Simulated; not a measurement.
# NOH, LC-ωPBE: a self-consistent calculation at fixed positions

Program: an electronic-structure code (development build), plane waves with its own PAW datasets. The system is an isolated atom, molecule or cluster in a periodic box.

## Input

Lengths are in Å, energies in eV and positions fractional. Keys for the starting density, mixing and convergence are left out.

```yaml
crystal:
  lattice:
    - [8.517271, 0.0, 0.0]
    - [0.0, 9.785813, 0.0]
    - [0.0, 0.0, 8.406059]
  atoms:
    - { symbol: "N", position: [0.462976321, 0.512499639, 0.469101536] }
    - { symbol: O, position: [0.497781095, 0.402960397, 0.530898464] }
    - { symbol: H, position: [0.537023679, 0.597039603, 0.488685492] }
kpoints:
  mp_grid: { grid: [1, 1, 1], shift: [0, 0, 0] }
magnetization:
  spin_polarized: false
scf:
  occupations: { method: fermi_dirac }
hamiltonian:
  pseudopotentials: { kind: paw }
  xc: lc_wpbe
basis:
  ecutwfc: 420
```

## Result

- Free energy: -965.0699 eV per cell, -321.6900 eV per atom (its zero depends on the PAW datasets)
- Valence electrons: 12
- k-points at the start of the run: 1
- Spin: not polarised

Electrons near each atom are the smooth valence density's integral over a sphere (radii in Å: N 1.02, O 0.95, H 0.66). The spheres may overlap, only waves up to 11 Å⁻¹ are summed, and the values aren't ionic charges.

| Atom | Electrons |
|---|---|
| N 1 | 5.51 |
| O 2 | 5.88 |
| H 3 | 0.92 |

Long-wave Fourier components of the smooth valence density, as its integral over the cell times exp(-iG·r), in electrons:

| h k l | d, Å | Re | Im |
|---|---|---|---|
| 0 1 0 | 9.786 | -10.3 | -2.59 |
| 1 0 0 | 8.517 | -11.2 | -1.07 |
| 0 0 1 | 8.406 | -11.2 | 0.12 |
| 1 1 0 | 6.425 | 9.57 | 3.52 |
| 1 -1 0 | 6.425 | 9.65 | -1.46 |
| 0 1 1 | 6.377 | 10.3 | 2.49 |
| 0 1 -1 | 6.377 | 8.83 | 2.35 |
| 1 0 1 | 5.983 | 10.2 | 0.81 |
| 1 0 -1 | 5.983 | 10.7 | 1.14 |
| 1 1 1 | 5.104 | -9.35 | -3.30 |
| 1 1 -1 | 5.104 | -8.45 | -3.24 |
| 1 -1 1 | 5.104 | -8.03 | 1.39 |
| 1 -1 -1 | 5.104 | -9.98 | 1.39 |
| 0 2 0 | 4.893 | 6.25 | 3.67 |

This state isn't known to be the ground state.
